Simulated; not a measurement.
# Te2La2, PBE: a self-consistent calculation at fixed positions

Program: an electronic-structure code (development build), plane waves with its own PAW datasets. The cell is strained, with displaced atoms. It was generated, and needn't be a real material.

## Input

Lengths are in Å, energies in eV and positions fractional. Keys for the starting density, mixing and convergence are left out.

```yaml
crystal:
  lattice:
    - [-3.266271, -0.091328, 3.295965]
    - [3.258783, -0.008892, 3.288477]
    - [0.082436, 6.238722, -0.100221]
  atoms:
    - { symbol: Te, position: [0.954391, 0.979205, 0.507579] }
    - { symbol: Te, position: [0.461242, 0.480272, 0.956347] }
    - { symbol: La, position: [0.006993, 0.977965, 0.016002] }
    - { symbol: La, position: [0.50544, 0.483048, 0.513345] }
kpoints:
  mp_grid: { grid: [4, 4, 3], shift: [0.5, 0.5, 0.5] }
magnetization:
  spin_polarized: false
scf:
  occupations: { method: gaussian, width: 0.1266 }
  lower_state_search: "off"
hamiltonian:
  pseudopotentials: { kind: paw }
  xc: pbe
basis:
  ecutwfc: 420
```

## Result

- Free energy: -26465.6984 eV per cell, -6616.4246 eV per atom (its zero depends on the PAW datasets)
- Energy extrapolated to zero smearing: -26465.6875 eV per cell
- Valence electrons: 54
- k-points at the start of the run: 24
- Spin: not polarised

Electrons near each atom are the smooth valence density's integral over a sphere (radii in Å: Te 1.40, La 1.40). The spheres may overlap, only waves up to 11 Å⁻¹ are summed, and the values aren't ionic charges.

| Atom | Electrons |
|---|---|
| Te 1 | 14.28 |
| Te 2 | 14.31 |
| La 3 | 8.22 |
| La 4 | 8.29 |

Long-wave Fourier components of the smooth valence density, as its integral over the cell times exp(-iG·r), in electrons:

| h k l | d, Å | Re | Im |
|---|---|---|---|
| 0 0 1 | 6.235 | -0.53 | 4.31 |
| 1 0 0 | 4.637 | -0.16 | 0.46 |
| 0 1 0 | 4.629 | -0.06 | 0.30 |
| 1 0 -1 | 3.795 | -10.8 | -2.76 |
| 0 1 -1 | 3.723 | -11.3 | 2.03 |
| 0 1 1 | 3.710 | -10.4 | -4.92 |
| 1 0 1 | 3.651 | -9.64 | -9.48 |
| 1 1 0 | 3.291 | 28.0 | 8.53 |
| 1 -1 0 | 3.262 | 29.0 | 1.29 |
| 0 0 2 | 3.118 | 26.2 | 2.59 |
| 1 1 -1 | 2.949 | 0.91 | -3.19 |
| 1 -1 -1 | 2.921 | 0.05 | -3.41 |
| 1 1 1 | 2.874 | -1.20 | 2.21 |
| 1 -1 1 | 2.860 | -0.69 | 2.32 |

This state isn't known to be the ground state.
